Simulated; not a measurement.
# Yb2Zn4, PBE: a self-consistent calculation at fixed positions

Program: an electronic-structure code (development build), plane waves with its own PAW datasets. The cell is strained, with displaced atoms. It was generated, and needn't be a real material.

## Input

Lengths are in Å, energies in eV and positions fractional. Keys for the starting density, mixing and convergence are left out.

```yaml
crystal:
  lattice:
    - [-2.291683, 3.615293, 3.877434]
    - [4.484083, -0.043687, -0.017705]
    - [2.221704, 3.501621, -3.809706]
  atoms:
    - { symbol: Yb, position: [0.777315, 0.529556, 0.67279] }
    - { symbol: Yb, position: [0.215762, 0.441026, 0.305603] }
    - { symbol: Zn, position: [0.197827, 0.178095, 0.867171] }
    - { symbol: Zn, position: [0.588251, 0.16426, 0.246613] }
    - { symbol: Zn, position: [0.792071, 0.815104, 0.111008] }
    - { symbol: Zn, position: [0.370933, 0.832629, 0.702488] }
kpoints:
  mp_grid: { grid: [4, 5, 4], shift: [0.5, 0.5, 0.5] }
magnetization:
  spin_polarized: false
scf:
  occupations: { method: fermi_dirac }
  lower_state_search: "off"
hamiltonian:
  pseudopotentials: { kind: paw }
  xc: pbe
basis:
  ecutwfc: 420
```

## Result

- Free energy: -40868.1003 eV per cell, -6811.3501 eV per atom (its zero depends on the PAW datasets)
- Energy extrapolated to zero smearing: -40867.9748 eV per cell
- Valence electrons: 96
- k-points at the start of the run: 40
- Spin: not polarised

Electrons near each atom are the smooth valence density's integral over a sphere (radii in Å: Yb 1.40, Zn 1.40). The spheres may overlap, only waves up to 11 Å⁻¹ are summed, and the values aren't ionic charges.

| Atom | Electrons |
|---|---|
| Yb 1 | 22.03 |
| Yb 2 | 22.03 |
| Zn 3 | 11.34 |
| Zn 4 | 11.29 |
| Zn 5 | 11.30 |
| Zn 6 | 11.29 |

Long-wave Fourier components of the smooth valence density, as its integral over the cell times exp(-iG·r), in electrons:

| h k l | d, Å | Re | Im |
|---|---|---|---|
| 1 0 0 | 5.265 | -2.13 | -1.74 |
| 0 0 1 | 5.168 | -4.45 | -0.56 |
| 1 -1 -1 | 3.883 | -14.0 | 3.82 |
| 0 1 0 | 3.858 | -18.1 | -3.06 |
| 1 0 -1 | 3.834 | 12.0 | -0.78 |
| 1 -1 0 | 3.827 | 4.31 | -2.14 |
| 0 1 1 | 3.760 | 5.36 | -0.56 |
| 1 0 1 | 3.558 | -5.88 | 2.34 |
| 2 -1 -1 | 2.731 | -21.5 | 2.30 |
| 1 1 0 | 2.689 | -23.2 | -1.88 |
| 0 1 -1 | 2.687 | 26.6 | -1.12 |
| 1 -1 -2 | 2.680 | 31.3 | -6.60 |
| 2 -1 0 | 2.658 | 47.1 | 2.27 |
| 2 0 0 | 2.632 | -37.8 | -1.23 |

This state isn't known to be the ground state.
